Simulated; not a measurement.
# NaClO4Ga2CdS4, a composed functional: a self-consistent calculation at fixed positions

Program: an electronic-structure code (development build), plane waves with its own PAW datasets. The cell is a stack of two films. It was generated, and needn't be a real material.

## Input

Lengths are in Å, energies in eV and positions fractional. Keys for the starting density, mixing and convergence are left out.

```yaml
crystal:
  lattice:
    - [5.322543, -0.024032, 0.002901]
    - [0.024032, -5.374662, 0.013655]
    - [0.005026, -0.02366, 9.226271]
  atoms:
    - { symbol: Na, position: [0.435136, 0.274745, 0.165928] }
    - { symbol: Cl, position: [0.909128, 0.839408, 0.159063] }
    - { symbol: O, position: [0.164035, 0.800864, 0.275675] }
    - { symbol: O, position: [0.920011, 0.063355, 0.096013] }
    - { symbol: O, position: [0.675748, 0.776158, 0.293531] }
    - { symbol: O, position: [0.902965, 0.542802, 0.085483] }
    - { symbol: Ga, position: [0.613124, 0.721126, 0.690264] }
    - { symbol: Ga, position: [0.045738, 0.727202, 0.451077] }
    - { symbol: Cd, position: [0.033895, 0.20307, 0.72979] }
    - { symbol: S, position: [0.388715, 0.483223, 0.560456] }
    - { symbol: S, position: [0.339812, 0.958425, 0.869162] }
    - { symbol: S, position: [0.805232, 0.96217, 0.557802] }
    - { symbol: S, position: [0.816389, 0.488176, 0.876195] }
kpoints:
  mp_grid: { grid: [4, 4, 2], shift: [0.0, 0.5, 0.0] }
magnetization:
  spin_polarized: false
scf:
  occupations: { method: cold, width: 0.032 }
  lower_state_search: "off"
hamiltonian:
  pseudopotentials: { kind: paw }
  xc: { exchange: r2scan, correlation: pbe }
basis:
  ecutwfc: 500
```

## Result

- Free energy: -24305.9133 eV per cell, -1869.6856 eV per atom (its zero depends on the PAW datasets)
- Energy extrapolated to zero smearing: -24305.9130 eV per cell
- Valence electrons: 110
- k-points at the start of the run: 16
- Spin: not polarised

Electrons near each atom are the smooth valence density's integral over a sphere (radii in Å: Na 1.40, Cl 1.28, O 0.95, Ga 1.40, Cd 1.40, S 1.32). The spheres may overlap, only waves up to 11 Å⁻¹ are summed, and the values aren't ionic charges.

| Atom | Electrons |
|---|---|
| Na 1 | 8.04 |
| Cl 2 | 8.56 |
| O 3 | 5.75 |
| O 4 | 6.11 |
| O 5 | 5.54 |
| O 6 | 5.60 |
| Ga 7 | 12.52 |
| Ga 8 | 12.66 |
| Cd 9 | 18.89 |
| S 10 | 5.41 |
| S 11 | 5.28 |
| S 12 | 5.81 |
| S 13 | 5.38 |

Long-wave Fourier components of the smooth valence density, as its integral over the cell times exp(-iG·r), in electrons:

| h k l | d, Å | Re | Im |
|---|---|---|---|
| 0 0 1 | 9.226 | -6.08 | 8.38 |
| 0 1 0 | 5.374 | 5.12 | 13.9 |
| 1 0 0 | 5.322 | 23.0 | 7.70 |
| 0 1 1 | 4.654 | 16.3 | -16.6 |
| 0 1 -1 | 4.634 | -13.7 | -15.9 |
| 0 0 2 | 4.613 | -20.1 | -18.3 |
| 1 0 1 | 4.612 | -2.77 | 5.42 |
| 1 0 -1 | 4.608 | 0.54 | 2.13 |
| 1 1 0 | 3.799 | -3.17 | -5.07 |
| 1 -1 0 | 3.765 | 19.7 | 1.35 |
| 1 1 1 | 3.518 | 31.7 | -12.6 |
| 0 1 2 | 3.509 | -17.7 | 7.75 |
| 1 1 -1 | 3.507 | -39.7 | -5.91 |
| 0 1 -2 | 3.492 | 3.26 | 8.74 |

This state isn't known to be the ground state.
